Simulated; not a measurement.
# Tm2Ge4, PBE: a self-consistent calculation at fixed positions

Program: an electronic-structure code (development build), plane waves with its own PAW datasets. The cell matches entry 4001134 of the Crystallography Open Database, at 1.008 times its volume per atom.

## Input

Lengths are in Å, energies in eV and positions fractional. Keys for the starting density, mixing and convergence are left out.

```yaml
crystal:
  lattice:
    - [2.00384736, 7.88052955, 0.0]
    - [2.00384736, -7.88052955, 0.0]
    - [0.0, 0.0, -3.87072922]
  atoms:
    - { symbol: Tm, position: [0.10358, 0.89642, 0.75], spin: 2, spin_axis: [0.0, 0.0, -1.0] }
    - { symbol: Tm, position: [0.89642, 0.10358, 0.25], spin: -2, spin_axis: [0.0, 0.0, -1.0] }
    - { symbol: Ge, position: [0.7473, 0.2527, 0.75] }
    - { symbol: Ge, position: [0.2527, 0.7473, 0.25] }
    - { symbol: Ge, position: [0.44727, 0.55273, 0.75] }
    - { symbol: Ge, position: [0.55273, 0.44727, 0.25] }
kpoints:
  mp_grid: { grid: [5, 5, 5], shift: [0.0, 0.0, 0.5] }
magnetization:
  noncollinear: true
  spin_orbit: false
scf:
  occupations: { method: gaussian, width: 0.0197 }
hamiltonian:
  pseudopotentials: { kind: paw }
  xc: pbe
basis:
  ecutwfc: 420
```

## Result

- Free energy: -43005.7144 eV per cell, -7167.6191 eV per atom (its zero depends on the PAW datasets)
- Energy extrapolated to zero smearing: -43005.7106 eV per cell
- Valence electrons: 102
- k-points at the start of the run: 27
- Spin: spinor wavefunctions
- Total spin moment of the cell: about (0.0, 0.0, 0.0) μB

Electrons near each atom are the smooth valence density's integral over a sphere (radii in Å: Tm 1.40, Ge 1.40). The spheres may overlap, only waves up to 11 Å⁻¹ are summed, and the values aren't ionic charges. The spin moments are the program's own, under a smooth weight round each atom that overlaps its neighbours', so an atom can show some of a neighbour's spin and they needn't add up to the total.

| Atom | Electrons | Spin moment (x, y, z), μB |
|---|---|---|
| Tm 1 | 20.93 | 0.00, 0.00, -1.43 |
| Tm 2 | 20.93 | 0.00, 0.00, 1.43 |
| Ge 3 | 12.85 | 0.00, 0.00, 0.00 |
| Ge 4 | 12.85 | 0.00, 0.00, 0.00 |
| Ge 5 | 13.12 | 0.00, 0.00, 0.00 |
| Ge 6 | 13.12 | 0.00, 0.00, 0.00 |

Long-wave Fourier components of the smooth valence density, as its integral over the cell times exp(-iG·r), in electrons:

| h k l | d, Å | Re | Im |
|---|---|---|---|
| 1 -1 0 | 7.880 | 5.89 | 0.00 |
| 2 -2 0 | 3.940 | -3.58 | 0.00 |
| 1 0 0 | 3.884 | 7.29 | 0.00 |
| 0 1 0 | 3.884 | 7.29 | 0.00 |
| 1 -1 1 | 3.474 | 20.5 | 0.00 |
| 1 -1 -1 | 3.474 | -20.5 | 0.00 |
| 2 -1 0 | 3.186 | -22.0 | 0.00 |
| 1 -2 0 | 3.186 | -22.0 | 0.00 |
| 2 -2 1 | 2.761 | -3.88 | 0.00 |
| 2 -2 -1 | 2.761 | 3.88 | 0.00 |
| 0 1 1 | 2.742 | -5.65 | 0.00 |
| 0 1 -1 | 2.742 | 5.65 | 0.00 |
| 1 0 1 | 2.742 | 5.65 | 0.00 |
| 1 0 -1 | 2.742 | -5.65 | 0.00 |

This state isn't known to be the ground state. An open f shell has many self-consistent states, and a run often ends in a higher one.
